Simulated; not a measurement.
# TeNiBi, HSE06: a self-consistent calculation at fixed positions

Program: an electronic-structure code (development build), plane waves with its own PAW datasets. The cell is a known structure type with other elements put in, then strained and with its atoms displaced. It was generated, and needn't be a real material.

## Input

Lengths are in Å, energies in eV and positions fractional. Keys for the starting density, mixing and convergence are left out.

```yaml
crystal:
  lattice:
    - [3.709696, 0.054547, 0.011928]
    - [-1.807609, 3.072772, 0.006681]
    - [0.01876, 0.022964, 6.191612]
  atoms:
    - { symbol: Te, position: [0.647837, 0.331791, 0.416104] }
    - { symbol: Ni, position: [0.325427, 0.667775, 0.72264], spin: 2.0 }
    - { symbol: Bi, position: [0.008346, 0.986958, 0.000865] }
kpoints:
  mp_grid: { grid: [6, 6, 3], shift: [0, 0, 0] }
magnetization:
  spin_polarized: true
scf:
  occupations: { method: fermi_dirac, width: 0.0201 }
hamiltonian:
  pseudopotentials: { kind: paw }
  xc: hse06
basis:
  ecutwfc: 420
```

## Result

- Free energy: -25222.0261 eV per cell, -8407.3420 eV per atom (its zero depends on the PAW datasets)
- Energy extrapolated to zero smearing: -25222.0258 eV per cell
- Valence electrons: 49
- k-points at the start of the run: 56
- Spin: collinear
- Total spin moment of the cell: about 0.2 μB

Electrons near each atom are the smooth valence density's integral over a sphere (radii in Å: Te 1.40, Ni 1.38, Bi 1.40). The spheres may overlap, only waves up to 11 Å⁻¹ are summed, and the values aren't ionic charges. The spin moments are the program's own, from other spheres that don't overlap.

| Atom | Electrons | Spin moment, μB |
|---|---|---|
| Te 1 | 13.99 | -0.04 |
| Ni 2 | 17.46 | 0.63 |
| Bi 3 | 12.81 | -0.11 |

Long-wave Fourier components of the smooth valence density, as its integral over the cell times exp(-iG·r), in electrons:

| h k l | d, Å | Re | Im |
|---|---|---|---|
| 0 0 1 | 6.191 | -2.24 | 9.47 |
| 1 0 0 | 3.225 | -3.90 | -5.04 |
| 1 -1 0 | 3.141 | -3.38 | 1.66 |
| 0 1 0 | 3.099 | -3.44 | 4.34 |
| 0 0 2 | 3.096 | -0.18 | 3.68 |
| 1 0 1 | 2.871 | 28.5 | -7.95 |
| 1 0 -1 | 2.849 | -2.20 | -1.22 |
| 1 -1 1 | 2.803 | -3.41 | -1.27 |
| 1 -1 -1 | 2.800 | 26.4 | 9.50 |
| 0 1 1 | 2.780 | -3.08 | 0.95 |
| 0 1 -1 | 2.763 | 26.9 | 9.46 |
| 1 0 2 | 2.244 | 0.06 | 10.1 |
| 1 0 -2 | 2.223 | 16.3 | 13.9 |
| 1 -1 2 | 2.206 | 18.2 | -13.1 |

This state isn't known to be the ground state.
